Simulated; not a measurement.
# CrO3Y, PBE +U with spin-orbit coupling: a self-consistent calculation at fixed positions

Program: an electronic-structure code (development build), plane waves with its own PAW datasets. The cell is a known structure type with other elements put in, at an estimated volume. It was generated, and needn't be a real material.

## Input

Lengths are in Å, energies in eV and positions fractional. Keys for the starting density, mixing and convergence are left out.

```yaml
crystal:
  lattice:
    - [4.02605459, 0.0, 0.0]
    - [0.0, 4.02605459, 0.0]
    - [0.0, 0.0, 4.02605459]
  atoms:
    - { symbol: Cr, position: [0.0, 0.0, 0.0] }
    - { symbol: O, position: [0.5, 0.0, 0.0] }
    - { symbol: O, position: [0.0, 0.5, 0.0] }
    - { symbol: O, position: [0.0, 0.0, 0.5] }
    - { symbol: "Y", position: [0.5, 0.5, 0.5] }
kpoints:
  mp_grid: { grid: [5, 5, 5], shift: [0.0, 0.0, 0.0] }
magnetization:
  noncollinear: true
  spin_orbit: true
scf:
  occupations: { method: fermi_dirac }
hamiltonian:
  pseudopotentials: { kind: paw_fr }
  xc: pbe
  hubbard:
    projectors: all-electron-ortho-atomic
    sites: [{ species: Cr, l: d, u_eff: 3.43 }]
basis:
  ecutwfc: 420
```

## Result

- Free energy: -8929.5580 eV per cell, -1785.9116 eV per atom (its zero depends on the PAW datasets)
- Energy extrapolated to zero smearing: -8929.5238 eV per cell
- Valence electrons: 43
- k-points at the start of the run: 63 (the crystal's symmetry wasn't imposed)
- Spin: spinor wavefunctions, with every site's spin moment under 0.01 μB

Electrons near each atom are the smooth valence density's integral over a sphere (radii in Å: Cr 1.40, O 0.95, Y 1.40). The spheres may overlap, only waves up to 11 Å⁻¹ are summed, and the values aren't ionic charges.

| Atom | Electrons |
|---|---|
| Cr 1 | 13.90 |
| O 2 | 5.63 |
| O 3 | 5.63 |
| O 4 | 5.64 |
| Y 5 | 8.47 |

Eigenvalues of the Hubbard occupation matrices (spin and orbital together):

- Cr 1 3d: 0.14 0.14 0.25 0.25 0.26 0.26 0.61 0.61 0.98 0.98

Long-wave Fourier components of the smooth valence density, as the integral over the cell of the density times exp(-iG·r), in electrons:

| h k l | d, Å | Re | Im |
|---|---|---|---|
| 0 0 1 | 4.026 | 9.26 | 0.00 |
| 0 1 0 | 4.026 | 9.30 | 0.00 |
| 1 0 0 | 4.026 | 9.30 | 0.00 |
| 0 1 1 | 2.847 | 9.43 | 0.00 |
| 0 1 -1 | 2.847 | 9.43 | 0.00 |
| 1 0 1 | 2.847 | 9.43 | 0.00 |
| 1 0 -1 | 2.847 | 9.43 | 0.00 |
| 1 1 0 | 2.847 | 9.43 | 0.00 |
| 1 -1 0 | 2.847 | 9.43 | 0.00 |
| 1 1 1 | 2.324 | -6.94 | 0.00 |
| 1 1 -1 | 2.324 | -6.94 | 0.00 |
| 1 -1 1 | 2.324 | -6.94 | 0.00 |
| 1 -1 -1 | 2.324 | -6.94 | 0.00 |
| 0 0 2 | 2.013 | 18.5 | 0.00 |

A later search on this cell and these settings reached a state 494 meV per atom lower, so the state above isn't the ground state.
